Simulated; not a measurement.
# Sm2Ru2Si2, PBE: a self-consistent calculation at fixed positions

Program: an electronic-structure code (development build), plane waves with its own PAW datasets. The cell is a known structure type with other elements put in, at an estimated volume. It was generated, and needn't be a real material.

## Input

Lengths are in Å, energies in eV and positions fractional. Keys for the starting density, mixing and convergence are left out.

```yaml
crystal:
  lattice:
    - [4.24708164, 0.0, 0.0]
    - [-2.12354132, 3.67808264, 0.0]
    - [0.0, 0.0, 8.11974323]
  atoms:
    - { symbol: Sm, position: [0.0, 0.0, 0.0], spin: 5.0 }
    - { symbol: Sm, position: [0.0, 0.0, 0.5], spin: 5.0 }
    - { symbol: Ru, position: [0.3333, 0.6667, 0.25], spin: 2.0 }
    - { symbol: Ru, position: [0.6666, 0.3333, 0.75], spin: 2.0 }
    - { symbol: Si, position: [0.3333, 0.6667, 0.75], spin: 0.0 }
    - { symbol: Si, position: [0.6666, 0.3333, 0.25], spin: 0.0 }
kpoints:
  mp_grid: { grid: [5, 5, 3], shift: [0.0, 0.0, 0.5] }
magnetization:
  spin_polarized: true
scf:
  occupations: { method: fermi_dirac }
hamiltonian:
  pseudopotentials: { kind: paw }
  xc: pbe
basis:
  ecutwfc: 420
```

## Result

- Free energy: -29521.1163 eV per cell, -4920.1861 eV per atom (its zero depends on the PAW datasets)
- Energy extrapolated to zero smearing: -29520.8330 eV per cell
- Valence electrons: 72
- k-points at the start of the run: 38 (the crystal's symmetry wasn't imposed)
- Spin: collinear
- Total spin moment of the cell: about 11.3 μB

Electrons near each atom are the smooth valence density's integral over a sphere (radii in Å: Sm 1.40, Ru 1.40, Si 1.40). The spheres may overlap, only waves up to 11 Å⁻¹ are summed, and the values aren't ionic charges. The spin moments are the program's own, from other spheres that don't overlap.

| Atom | Electrons | Spin moment, μB |
|---|---|---|
| Sm 1 | 13.73 | 5.50 |
| Sm 2 | 13.73 | 5.50 |
| Ru 3 | 15.21 | -0.10 |
| Ru 4 | 15.21 | -0.10 |
| Si 5 | 3.51 | 0.01 |
| Si 6 | 3.51 | 0.01 |

Long-wave Fourier components of the smooth valence density, as its integral over the cell times exp(-iG·r), in electrons:

| h k l | d, Å | Re | Im |
|---|---|---|---|
| 0 0 2 | 4.060 | -6.05 | 0.00 |
| 0 1 0 | 3.678 | 7.64 | 0.00 |
| 1 -1 0 | 3.678 | 7.63 | 0.00 |
| 1 0 0 | 3.678 | 7.63 | 0.00 |
| 0 1 1 | 3.350 | 16.0 | 0.00 |
| 0 1 -1 | 3.350 | -16.0 | 0.00 |
| 1 -1 1 | 3.350 | 16.0 | 0.01 |
| 1 -1 -1 | 3.350 | -16.0 | -0.01 |
| 1 0 1 | 3.350 | -16.0 | -0.01 |
| 1 0 -1 | 3.350 | 16.0 | 0.01 |
| 0 1 2 | 2.726 | 25.3 | 0.00 |
| 0 1 -2 | 2.726 | 25.3 | 0.00 |
| 1 -1 2 | 2.726 | 25.3 | 0.00 |
| 1 -1 -2 | 2.726 | 25.3 | 0.00 |

This state isn't known to be the ground state. An open f shell has many self-consistent states, and a run often ends in a higher one.
